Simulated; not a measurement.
# La2Pd2K2O6, PBE: a self-consistent calculation at fixed positions

Program: an electronic-structure code (development build), plane waves with its own PAW datasets. The cell is a slab in vacuum. It was generated, and needn't be a real material.

## Input

Lengths are in Å, energies in eV and positions fractional. Keys for the starting density, mixing and convergence are left out.

```yaml
crystal:
  lattice:
    - [4.214292, 0.0, 0.0]
    - [-2.277158, 6.334918, 0.0]
    - [0.0, 0.0, 23.93696249]
  atoms:
    - { symbol: La, position: [0.895855, 0.586822, 0.62535553] }
    - { symbol: La, position: [0.342541, 0.721503, 0.37464447] }
    - { symbol: Pd, position: [0.031942, 0.096205, 0.42065023] }
    - { symbol: Pd, position: [0.219431, 0.256458, 0.58167248] }
    - { symbol: K, position: [0.50334, 0.91172, 0.52093549] }
    - { symbol: K, position: [0.741546, 0.435679, 0.4831935] }
    - { symbol: O, position: [0.097017, 0.96382, 0.61080336] }
    - { symbol: O, position: [0.188635, 0.381716, 0.39552152] }
    - { symbol: O, position: [0.697094, 0.268918, 0.59131314] }
    - { symbol: O, position: [0.55324, 0.063576, 0.41543947] }
    - { symbol: O, position: [0.357741, 0.537761, 0.56310157] }
    - { symbol: O, position: [0.957753, 0.802799, 0.43428725] }
kpoints:
  mp_grid: { grid: [5, 3, 1], shift: [0.5, 0.5, 0.0] }
magnetization:
  spin_polarized: false
scf:
  occupations: { method: fermi_dirac }
hamiltonian:
  pseudopotentials: { kind: paw }
  xc: pbe
basis:
  ecutwfc: 420
```

## Result

- Free energy: -32928.2171 eV per cell, -2744.0181 eV per atom (its zero depends on the PAW datasets)
- Energy extrapolated to zero smearing: -32928.1900 eV per cell
- Valence electrons: 112
- k-points at the start of the run: 8
- Spin: not polarised

Electrons near each atom are the smooth valence density's integral over a sphere (radii in Å: La 1.40, Pd 1.40, K 1.40, O 0.95). The spheres may overlap, only waves up to 11 Å⁻¹ are summed, and the values aren't ionic charges.

| Atom | Electrons |
|---|---|
| La 1 | 8.33 |
| La 2 | 8.34 |
| Pd 3 | 17.75 |
| Pd 4 | 17.80 |
| K 5 | 7.89 |
| K 6 | 7.90 |
| O 7 | 5.56 |
| O 8 | 5.65 |
| O 9 | 5.65 |
| O 10 | 5.61 |
| O 11 | 5.69 |
| O 12 | 5.65 |

Long-wave Fourier components of the smooth valence density, as its integral over the cell times exp(-iG·r), in electrons:

| h k l | d, Å | Re | Im |
|---|---|---|---|
| 0 0 1 | 23.937 | -94.8 | 0.78 |
| 0 0 2 | 11.969 | 51.4 | -0.91 |
| 0 0 3 | 7.979 | -1.65 | 0.13 |
| 0 1 0 | 6.335 | 6.02 | -15.7 |
| 0 1 1 | 6.124 | -0.45 | 6.37 |
| 0 1 -1 | 6.124 | -11.7 | 23.3 |
| 0 0 4 | 5.984 | -35.0 | 1.15 |
| 0 1 2 | 5.599 | -3.50 | 2.96 |
| 0 1 -2 | 5.599 | 14.5 | -25.6 |
| 0 1 3 | 4.961 | 6.22 | -12.2 |
| 0 1 -3 | 4.961 | -11.9 | 19.9 |
| 0 0 5 | 4.787 | 48.7 | -2.14 |
| 0 1 4 | 4.350 | -8.56 | 21.0 |
| 0 1 -4 | 4.350 | 4.03 | -6.89 |

This state isn't known to be the ground state.
